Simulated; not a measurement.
# I4C3H4, PBE: a self-consistent calculation at fixed positions

Program: an electronic-structure code (development build), plane waves with its own PAW datasets. The cell is a crystal's, with a point defect. It was generated, and needn't be a real material.

## Input

Lengths are in Å, energies in eV and positions fractional. Keys for the starting density, mixing and convergence are left out.

```yaml
crystal:
  lattice:
    - [-3.661078, -0.043241, 7.151087]
    - [3.63921, 0.007992, 2.372465]
    - [0.024576, 6.525916, 2.356615]
  atoms:
    - { symbol: I, position: [0.047978, 0.041358, 0.274643] }
    - { symbol: I, position: [0.554595, 0.578164, 0.265547] }
    - { symbol: I, position: [0.188695, 0.195966, 0.737353] }
    - { symbol: I, position: [0.689096, 0.685191, 0.7287] }
    - { symbol: C, position: [0.493912, 0.506331, 0.000927] }
    - { symbol: C, position: [0.994064, 0.99178, 0.001964] }
    - { symbol: H, position: [0.382388, 0.607911, 0.002419] }
    - { symbol: H, position: [0.88864, 0.113975, 0.996901] }
    - { symbol: H, position: [0.493815, 0.271483, 0.000774] }
    - { symbol: H, position: [0.994814, 0.770222, 0.000611] }
    - { symbol: C, position: [0.751759, 0.992263, 0.230723] }
kpoints:
  mp_grid: { grid: [3, 4, 3], shift: [0.0, 0.5, 0.5] }
magnetization:
  spin_polarized: false
scf:
  occupations: { method: fermi_dirac, width: 0.0685 }
  lower_state_search: "off"
hamiltonian:
  pseudopotentials: { kind: paw }
  xc: pbe
basis:
  ecutwfc: 420
```

## Result

- Free energy: -30857.7380 eV per cell, -2805.2489 eV per atom (its zero depends on the PAW datasets)
- Energy extrapolated to zero smearing: -30857.6942 eV per cell
- Valence electrons: 84
- k-points at the start of the run: 18
- Spin: not polarised

Electrons near each atom are the smooth valence density's integral over a sphere (radii in Å: I 1.40, C 1.06, H 0.66). The spheres may overlap, only waves up to 11 Å⁻¹ are summed, and the values aren't ionic charges.

| Atom | Electrons |
|---|---|
| I 1 | 15.12 |
| I 2 | 15.07 |
| I 3 | 15.15 |
| I 4 | 15.11 |
| C 5 | 4.43 |
| C 6 | 4.50 |
| H 7 | 1.07 |
| H 8 | 1.07 |
| H 9 | 0.96 |
| H 10 | 1.05 |
| C 11 | 3.23 |

Long-wave Fourier components of the smooth valence density, as its integral over the cell times exp(-iG·r), in electrons:

| h k l | d, Å | Re | Im |
|---|---|---|---|
| 1 0 0 | 7.665 | 0.30 | 4.26 |
| 0 0 1 | 6.534 | 4.04 | -3.35 |
| 1 0 1 | 5.856 | 3.59 | -0.26 |
| 1 0 -1 | 4.397 | -4.10 | -0.09 |
| 0 1 0 | 4.259 | 3.28 | 2.77 |
| 0 1 1 | 3.878 | 3.00 | -4.91 |
| 2 0 0 | 3.832 | 6.29 | -29.2 |
| 2 0 1 | 3.808 | 8.77 | -27.8 |
| 1 1 0 | 3.807 | 7.79 | -27.1 |
| 1 1 1 | 3.804 | 10.8 | -29.5 |
| 1 -1 0 | 3.644 | 52.4 | 4.35 |
| 1 0 2 | 3.368 | 1.85 | -1.05 |
| 0 1 -1 | 3.322 | -2.96 | 3.58 |
| 0 0 2 | 3.267 | -36.9 | 0.13 |

This state isn't known to be the ground state.
